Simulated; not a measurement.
# Nd2Nb2O8, a composed functional: a self-consistent calculation at fixed positions

Program: an electronic-structure code (development build), plane waves with its own PAW datasets. The cell matches entry 7707931 of the Crystallography Open Database, at 1.022 times its volume per atom.

## Input

Lengths are in Å, energies in eV and positions fractional. Keys for the starting density, mixing and convergence are left out.

```yaml
crystal:
  lattice:
    - [-2.9549279, 5.67336569, 2.58036269]
    - [2.54664457, -5.67336569, 2.58036269]
    - [2.9549279, 5.67336569, -2.58036269]
  atoms:
    - { symbol: Nd, position: [0.1205, 0.25, 0.3705] }
    - { symbol: Nd, position: [0.8795, 0.75, 0.6295] }
    - { symbol: Nb, position: [0.64488, 0.25, 0.89488] }
    - { symbol: Nb, position: [0.35512, 0.75, 0.10512] }
    - { symbol: O, position: [0.91911, 0.2115, 0.72621] }
    - { symbol: O, position: [0.51471, 0.2885, 0.20761] }
    - { symbol: O, position: [0.08089, 0.7885, 0.27379] }
    - { symbol: O, position: [0.48529, 0.7115, 0.79239] }
    - { symbol: O, position: [0.69847, 0.1441, 0.35857] }
    - { symbol: O, position: [0.21447, 0.3559, 0.05437] }
    - { symbol: O, position: [0.30153, 0.8559, 0.64143] }
    - { symbol: O, position: [0.78553, 0.6441, 0.94563] }
kpoints:
  mp_grid: { grid: [4, 5, 4], shift: [0.5, 0.0, 0.5] }
magnetization:
  spin_polarized: false
scf:
  occupations: { method: fermi_dirac }
  lower_state_search: standard
hamiltonian:
  pseudopotentials: { kind: paw }
  xc: { exchange: r2scan, correlation: pbesol }
basis:
  ecutwfc: 500
```

## Result

- Free energy: -28426.6276 eV per cell, -2368.8856 eV per atom (its zero depends on the PAW datasets)
- Energy extrapolated to zero smearing: -28426.2332 eV per cell
- Valence electrons: 102
- k-points at the start of the run: 40
- Spin: not polarised

Electrons near each atom are the smooth valence density's integral over a sphere (radii in Å: Nd 1.40, Nb 1.40, O 0.95). The spheres may overlap, only waves up to 11 Å⁻¹ are summed, and the values aren't ionic charges.

| Atom | Electrons |
|---|---|
| Nd 1 | 11.42 |
| Nd 2 | 11.42 |
| Nb 3 | 12.14 |
| Nb 4 | 12.14 |
| O 5 | 5.79 |
| O 6 | 5.79 |
| O 7 | 5.79 |
| O 8 | 5.79 |
| O 9 | 5.81 |
| O 10 | 5.81 |
| O 11 | 5.81 |
| O 12 | 5.81 |

Long-wave Fourier components of the smooth valence density, as its integral over the cell times exp(-iG·r), in electrons:

| h k l | d, Å | Re | Im |
|---|---|---|---|
| 1 -1 1 | 5.673 | -5.21 | 0.00 |
| 0 0 1 | 4.938 | 6.11 | 0.00 |
| 1 -1 0 | 4.938 | -6.11 | 0.00 |
| 1 0 0 | 4.698 | 0.28 | 0.00 |
| 0 1 -1 | 4.698 | 0.28 | 0.00 |
| 0 1 -2 | 3.223 | -29.0 | 0.00 |
| 2 -1 0 | 3.223 | 29.0 | 0.00 |
| 1 -1 2 | 3.114 | 2.12 | 0.00 |
| 2 -2 1 | 3.114 | -2.12 | 0.00 |
| 1 0 1 | 3.051 | -26.0 | 0.00 |
| 1 -2 1 | 3.051 | 26.0 | 0.00 |
| 2 -1 1 | 3.051 | 6.19 | 0.00 |
| 1 -2 2 | 3.051 | 6.19 | 0.00 |
| 2 -2 2 | 2.837 | -3.18 | 0.00 |

This state isn't known to be the ground state.
